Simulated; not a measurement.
# Sb4Na4Ti4O2, PBE: a self-consistent calculation at fixed positions

Program: an electronic-structure code (development build), plane waves with its own PAW datasets. The cell is strained, with displaced atoms. It was generated, and needn't be a real material.

## Input

Lengths are in Å, energies in eV and positions fractional. Keys for the starting density, mixing and convergence are left out.

```yaml
crystal:
  lattice:
    - [-0.030825, 8.38386, 0.200656]
    - [4.327225, -0.015412, 0.001445]
    - [2.168438, -2.303694, -8.254603]
  atoms:
    - { symbol: Sb, position: [0.898824, 0.097342, 0.742828] }
    - { symbol: Sb, position: [0.425534, 0.106255, 0.780956] }
    - { symbol: Sb, position: [0.582246, 0.845602, 0.237275] }
    - { symbol: Sb, position: [0.061462, 0.830411, 0.239509] }
    - { symbol: Na, position: [0.865341, 0.296812, 0.361728] }
    - { symbol: Na, position: [0.324416, 0.322679, 0.391979] }
    - { symbol: Na, position: [0.660051, 0.652931, 0.659204] }
    - { symbol: Na, position: [0.173328, 0.697931, 0.638004] }
    - { symbol: Ti, position: [0.241713, 0.034289, 0.983456] }
    - { symbol: Ti, position: [0.759844, 0.020954, 0.012061] }
    - { symbol: Ti, position: [0.008576, 0.505796, 0.003777] }
    - { symbol: Ti, position: [0.517566, 0.473026, 0.019808] }
    - { symbol: O, position: [0.274607, 0.531406, 0.998379] }
    - { symbol: O, position: [0.766405, 0.501263, 0.012838] }
kpoints:
  mp_grid: { grid: [3, 4, 3], shift: [0.0, 0.0, 0.5] }
magnetization:
  spin_polarized: true
scf:
  occupations: { method: fermi_dirac }
hamiltonian:
  pseudopotentials: { kind: paw }
  xc: pbe
basis:
  ecutwfc: 420
```

## Result

- Free energy: -43025.8696 eV per cell, -3073.2764 eV per atom (its zero depends on the PAW datasets)
- Energy extrapolated to zero smearing: -43025.7476 eV per cell
- Valence electrons: 156
- k-points at the start of the run: 19
- Spin: collinear
- Total spin moment of the cell: about 0.0 μB

Electrons near each atom are the smooth valence density's integral over a sphere (radii in Å: Sb 1.40, Na 1.40, Ti 1.40, O 0.95). The spheres may overlap, only waves up to 11 Å⁻¹ are summed, and the values aren't ionic charges. The spin moments are the program's own, from other spheres that don't overlap.

| Atom | Electrons | Spin moment, μB |
|---|---|---|
| Sb 1 | 13.22 | 0.01 |
| Sb 2 | 13.33 | -0.01 |
| Sb 3 | 13.27 | -0.01 |
| Sb 4 | 13.31 | 0.01 |
| Na 5 | 8.31 | 0.00 |
| Na 6 | 8.27 | 0.00 |
| Na 7 | 8.32 | 0.00 |
| Na 8 | 8.28 | 0.00 |
| Ti 9 | 10.88 | -0.09 |
| Ti 10 | 10.99 | 0.06 |
| Ti 11 | 10.92 | -0.31 |
| Ti 12 | 11.08 | 0.30 |
| O 13 | 5.65 | 0.00 |
| O 14 | 5.68 | 0.00 |

Long-wave Fourier components of the smooth valence density, as its integral over the cell times exp(-iG·r), in electrons:

| h k l | d, Å | Re | Im |
|---|---|---|---|
| 0 0 1 | 8.198 | 37.5 | -0.12 |
| 1 0 0 | 8.023 | 1.77 | 2.70 |
| 1 0 -1 | 6.809 | -4.49 | 5.37 |
| 1 0 1 | 5.047 | -0.63 | -1.26 |
| 0 1 0 | 4.185 | 7.38 | 1.77 |
| 0 1 1 | 4.183 | 11.7 | 5.33 |
| 1 0 -2 | 4.175 | -7.20 | -5.63 |
| 2 0 -1 | 4.106 | 17.7 | 5.52 |
| 0 0 2 | 4.099 | -2.15 | -2.36 |
| 2 0 0 | 4.012 | 0.64 | 2.64 |
| 1 -1 -1 | 3.839 | -4.67 | -4.28 |
| 1 1 0 | 3.817 | 2.02 | 3.59 |
| 1 -1 0 | 3.612 | 0.62 | 0.03 |
| 1 1 1 | 3.591 | -0.64 | 2.97 |

This state isn't known to be the ground state.
